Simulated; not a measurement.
# C8Ca4, a composed functional: a self-consistent calculation at fixed positions

Program: an electronic-structure code (development build), plane waves with its own PAW datasets. The cell is strained, with displaced atoms. It was generated, and needn't be a real material.

## Input

Lengths are in Å, energies in eV and positions fractional. Keys for the starting density, mixing and convergence are left out.

```yaml
crystal:
  lattice:
    - [4.13213252, 5.79200578, -0.00468091]
    - [4.11716126, -5.79575346, -0.03585564]
    - [0.1871889, 0.21794338, -3.8612533]
  atoms:
    - { symbol: C, position: [0.31014616, 0.05884517, 0.80199451] }
    - { symbol: C, position: [0.68127925, 0.9361879, 0.20895533] }
    - { symbol: Ca, position: [0.53555309, 0.24190782, 0.27671816] }
    - { symbol: Ca, position: [0.4909804, 0.77695738, 0.70805211] }
    - { symbol: Ca, position: [0.98958696, 0.76877014, 0.22551044] }
    - { symbol: Ca, position: [0.02601474, 0.24283522, 0.77441203] }
    - { symbol: C, position: [0.18611732, 0.94305371, 0.68590235] }
    - { symbol: C, position: [0.80429069, 0.04983158, 0.29440994] }
    - { symbol: C, position: [0.75601064, 0.43313452, 0.70068686] }
    - { symbol: C, position: [0.25362862, 0.56799541, 0.32198368] }
    - { symbol: C, position: [0.75081174, 0.57000286, 0.81411317] }
    - { symbol: C, position: [0.25054554, 0.42809266, 0.18120415] }
kpoints:
  mp_grid: { grid: [3, 3, 5], shift: [0.0, 0.0, 0.5] }
magnetization:
  spin_polarized: false
scf:
  occupations: { method: fermi_dirac }
  lower_state_search: "off"
hamiltonian:
  pseudopotentials: { kind: paw }
  xc: { exchange: slater, correlation: pbe }
basis:
  ecutwfc: 420
```

## Result

- Free energy: -8897.3195 eV per cell, -741.4433 eV per atom (its zero depends on the PAW datasets)
- Energy extrapolated to zero smearing: -8897.3195 eV per cell
- Valence electrons: 72
- k-points at the start of the run: 23
- Spin: not polarised

Electrons near each atom are the smooth valence density's integral over a sphere (radii in Å: C 1.06, Ca 1.40). The spheres may overlap, only waves up to 11 Å⁻¹ are summed, and the values aren't ionic charges.

| Atom | Electrons |
|---|---|
| C 1 | 4.59 |
| C 2 | 4.82 |
| Ca 3 | 8.48 |
| Ca 4 | 8.54 |
| Ca 5 | 8.50 |
| Ca 6 | 8.49 |
| C 7 | 4.62 |
| C 8 | 4.78 |
| C 9 | 4.69 |
| C 10 | 4.53 |
| C 11 | 4.67 |
| C 12 | 4.54 |

Long-wave Fourier components of the smooth valence density, as its integral over the cell times exp(-iG·r), in electrons:

| h k l | d, Å | Re | Im |
|---|---|---|---|
| 0 1 0 | 6.717 | 3.69 | 0.09 |
| 1 0 0 | 6.704 | -0.08 | 0.58 |
| 1 -1 0 | 5.785 | -0.66 | 0.14 |
| 1 1 0 | 4.119 | -0.60 | -0.12 |
| 0 0 1 | 3.861 | -0.89 | -0.12 |
| 1 -2 0 | 3.496 | -0.11 | 0.15 |
| 2 -1 0 | 3.490 | 8.53 | -1.53 |
| 1 0 1 | 3.459 | 5.66 | 0.51 |
| 0 1 1 | 3.365 | -0.18 | -1.13 |
| 0 2 0 | 3.359 | -9.44 | 2.65 |
| 2 0 0 | 3.352 | 5.19 | -3.20 |
| 0 1 -1 | 3.330 | -0.99 | -0.76 |
| 1 -1 1 | 3.294 | -1.35 | -0.40 |
| 1 0 -1 | 3.243 | 0.38 | -0.19 |

This state isn't known to be the ground state.
